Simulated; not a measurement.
# BaTm2TiO5, PBE: a self-consistent calculation at fixed positions

Program: an electronic-structure code (development build), plane waves with its own PAW datasets. The cell is a known structure type with other elements put in, at an estimated volume. It was generated, and needn't be a real material.

## Input

Lengths are in Å, energies in eV and positions fractional. Keys for the starting density, mixing and convergence are left out.

```yaml
crystal:
  lattice:
    - [0.0, 5.93483804, 0.0]
    - [3.83083187, 0.0, 0.0]
    - [1.91541644, 2.96741953, -5.82728628]
  atoms:
    - { symbol: Ba, position: [0.0, 0.0, 0.0] }
    - { symbol: Tm, position: [0.7023, 0.2023, 0.5954] }
    - { symbol: Tm, position: [0.2977, 0.7977, 0.4046] }
    - { symbol: Ti, position: [0.5, 0.5, 0.0] }
    - { symbol: O, position: [0.112, 0.356, 0.288] }
    - { symbol: O, position: [0.6, 0.356, 0.288] }
    - { symbol: O, position: [0.888, 0.644, 0.712] }
    - { symbol: O, position: [0.4, 0.644, 0.712] }
    - { symbol: O, position: [0.5, 0.0, 0.0] }
kpoints:
  mp_grid: { grid: [4, 5, 3], shift: [0.0, 0.0, 0.0] }
magnetization:
  spin_polarized: true
scf:
  occupations: { method: fermi_dirac, width: 0.0171 }
hamiltonian:
  pseudopotentials: { kind: paw }
  xc: pbe
basis:
  ecutwfc: 420
```

## Result

- Free energy: -37123.8671 eV per cell, -4124.8741 eV per atom (its zero depends on the PAW datasets)
- Energy extrapolated to zero smearing: -37123.8620 eV per cell
- Valence electrons: 98
- k-points at the start of the run: 31
- Spin: collinear
- Total spin moment of the cell: about 2.0 μB

Electrons near each atom are the smooth valence density's integral over a sphere (radii in Å: Ba 1.40, Tm 1.40, Ti 1.40, O 0.95). The spheres may overlap, only waves up to 11 Å⁻¹ are summed, and the values aren't ionic charges. The spin moments are the program's own, from other spheres that don't overlap.

| Atom | Electrons | Spin moment, μB |
|---|---|---|
| Ba 1 | 7.39 | -0.01 |
| Tm 2 | 20.93 | 1.41 |
| Tm 3 | 20.93 | 1.41 |
| Ti 4 | 11.53 | -0.50 |
| O 5 | 5.62 | 0.01 |
| O 6 | 5.62 | 0.01 |
| O 7 | 5.62 | 0.01 |
| O 8 | 5.62 | 0.01 |
| O 9 | 5.81 | 0.02 |

Long-wave Fourier components of the smooth valence density, as its integral over the cell times exp(-iG·r), in electrons:

| h k l | d, Å | Re | Im |
|---|---|---|---|
| 0 0 1 | 5.827 | -15.9 | 0.00 |
| 1 0 0 | 5.289 | -20.9 | 0.00 |
| 1 0 1 | 5.289 | -20.9 | 0.00 |
| 0 1 0 | 3.639 | -0.87 | 0.00 |
| 0 1 1 | 3.639 | -0.87 | 0.00 |
| 1 0 -1 | 3.250 | 18.1 | 0.00 |
| 1 0 2 | 3.250 | 18.1 | 0.00 |
| 1 1 1 | 3.219 | -25.4 | 0.00 |
| 1 -1 0 | 3.219 | -25.4 | 0.00 |
| 2 0 1 | 2.967 | 28.4 | 0.00 |
| 0 0 2 | 2.914 | 10.1 | 0.00 |
| 1 1 0 | 2.817 | 30.6 | 0.00 |
| 1 1 2 | 2.817 | 30.6 | 0.00 |
| 1 -1 -1 | 2.817 | 30.6 | 0.00 |

This state isn't known to be the ground state. An open f shell has many self-consistent states, and a run often ends in a higher one.
